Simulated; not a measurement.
# GaTiFe2, r2SCAN: a self-consistent calculation at fixed positions

Program: an electronic-structure code (development build), plane waves with its own PAW datasets. The cell is strained, with displaced atoms. It was generated, and needn't be a real material.

## Input

Lengths are in Å, energies in eV and positions fractional. Keys for the starting density, mixing and convergence are left out.

```yaml
crystal:
  lattice:
    - [-0.038188, 2.93549, 2.913435]
    - [2.84881, -0.01184, 2.887088]
    - [2.917391, 2.977723, -0.080422]
  atoms:
    - { symbol: Ga, position: [0.002868, 0.99488, 0.999913] }
    - { symbol: Ti, position: [0.486666, 0.522737, 0.498987] }
    - { symbol: Fe, position: [0.241018, 0.254439, 0.252626] }
    - { symbol: Fe, position: [0.739253, 0.738906, 0.732048] }
kpoints:
  mp_grid: { grid: [5, 5, 5], shift: [0.5, 0.0, 0.0] }
magnetization:
  spin_polarized: false
scf:
  occupations: { method: gaussian, width: 0.112 }
  lower_state_search: "off"
hamiltonian:
  pseudopotentials: { kind: paw }
  xc: r2scan
basis:
  ecutwfc: 500
```

## Result

- Free energy: -15266.7897 eV per cell, -3816.6974 eV per atom (its zero depends on the PAW datasets)
- Energy extrapolated to zero smearing: -15266.7766 eV per cell
- Valence electrons: 57
- k-points at the start of the run: 63
- Spin: not polarised

Electrons near each atom are the smooth valence density's integral over a sphere (radii in Å: Ga 1.40, Ti 1.40, Fe 1.40). The spheres may overlap, only waves up to 11 Å⁻¹ are summed, and the values aren't ionic charges.

| Atom | Electrons |
|---|---|
| Ga 1 | 12.56 |
| Ti 2 | 11.27 |
| Fe 3 | 16.04 |
| Fe 4 | 16.04 |

Long-wave Fourier components of the smooth valence density, as the integral over the cell of the density times exp(-iG·r), in electrons:

| h k l | d, Å | Re | Im |
|---|---|---|---|
| 0 0 1 | 3.462 | 0.08 | -0.12 |
| 1 0 0 | 3.397 | 1.60 | -0.86 |
| 0 1 0 | 3.355 | 0.60 | 1.43 |
| 1 1 1 | 3.338 | 4.62 | 0.95 |
| 1 0 1 | 2.962 | -6.38 | -2.02 |
| 1 1 0 | 2.939 | -6.42 | -2.20 |
| 0 1 1 | 2.901 | -6.35 | -2.24 |
| 0 1 -1 | 2.105 | 29.8 | -1.01 |
| 1 0 -1 | 2.103 | 29.8 | 0.50 |
| 1 1 2 | 2.083 | 29.0 | 2.93 |
| 2 1 1 | 2.068 | 28.9 | 3.42 |
| 1 -1 0 | 2.062 | 29.1 | 1.46 |
| 1 2 1 | 2.028 | 28.2 | 1.92 |
| 1 0 2 | 1.801 | 4.25 | -0.19 |

This state isn't known to be the ground state. Spin polarisation was switched off, and a magnetic state may lie much lower.
